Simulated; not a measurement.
# Rh5Re5, PBE: a self-consistent calculation at fixed positions

Program: an electronic-structure code (development build), plane waves with its own PAW datasets. The cell is a known structure type with other elements put in, then strained and with its atoms displaced. It was generated, and needn't be a real material.

## Input

Lengths are in Å, energies in eV and positions fractional. Keys for the starting density, mixing and convergence are left out.

```yaml
crystal:
  lattice:
    - [0.001205, 4.099013, -0.00214]
    - [4.935431, -2.049857, 3.452445]
    - [4.938703, 2.05276, -3.456087]
  atoms:
    - { symbol: Rh, position: [0.016031, 0.984383, 0.026685] }
    - { symbol: Rh, position: [0.024697, 0.23283, 0.254745] }
    - { symbol: Rh, position: [0.020431, 0.73375, 0.737688] }
    - { symbol: Rh, position: [0.32292, 0.427596, 0.798442] }
    - { symbol: Rh, position: [0.661269, 0.530176, 0.223394] }
    - { symbol: Re, position: [0.967193, 0.480535, 0.499263] }
    - { symbol: Re, position: [0.721039, 0.841885, 0.472319] }
    - { symbol: Re, position: [0.367578, 0.141828, 0.549258] }
    - { symbol: Re, position: [0.409711, 0.800292, 0.997167] }
    - { symbol: Re, position: [0.55404, 0.218798, 0.038074] }
kpoints:
  mp_grid: { grid: [5, 3, 3], shift: [0.0, 0.0, 0.5] }
magnetization:
  spin_polarized: false
scf:
  occupations: { method: fermi_dirac, width: 0.0186 }
  lower_state_search: "off"
hamiltonian:
  pseudopotentials: { kind: paw }
  xc: pbe
basis:
  ecutwfc: 420
```

## Result

- Free energy: -86345.4946 eV per cell, -8634.5495 eV per atom (its zero depends on the PAW datasets)
- Energy extrapolated to zero smearing: -86345.4899 eV per cell
- Valence electrons: 160
- k-points at the start of the run: 23
- Spin: not polarised

Electrons near each atom are the smooth valence density's integral over a sphere (radii in Å: Rh 1.40, Re 1.40). The spheres may overlap, only waves up to 11 Å⁻¹ are summed, and the values aren't ionic charges.

| Atom | Electrons |
|---|---|
| Rh 1 | 17.54 |
| Rh 2 | 17.58 |
| Rh 3 | 17.04 |
| Rh 4 | 16.88 |
| Rh 5 | 16.93 |
| Re 6 | 14.04 |
| Re 7 | 14.04 |
| Re 8 | 14.03 |
| Re 9 | 13.99 |
| Re 10 | 14.43 |

Long-wave Fourier components of the smooth valence density, as its integral over the cell times exp(-iG·r), in electrons:

| h k l | d, Å | Re | Im |
|---|---|---|---|
| 0 0 1 | 5.661 | 7.75 | -4.11 |
| 0 1 0 | 5.658 | -4.43 | -3.40 |
| 0 1 1 | 4.937 | -5.65 | -3.32 |
| 1 0 1 | 3.787 | 14.4 | -10.1 |
| 1 -1 0 | 3.785 | 16.9 | -10.3 |
| 1 -1 1 | 3.526 | 14.2 | -6.12 |
| 1 0 0 | 3.523 | 8.15 | -2.83 |
| 0 1 -1 | 3.453 | 24.9 | 2.27 |
| 0 1 2 | 2.972 | 27.8 | -3.57 |
| 0 2 1 | 2.970 | -10.7 | 0.62 |
| 1 0 2 | 2.871 | -9.73 | 4.14 |
| 1 -2 0 | 2.869 | 2.89 | 4.21 |
| 1 1 1 | 2.868 | -1.85 | -5.84 |
| 1 -1 -1 | 2.868 | -2.83 | 5.81 |

This state isn't known to be the ground state.
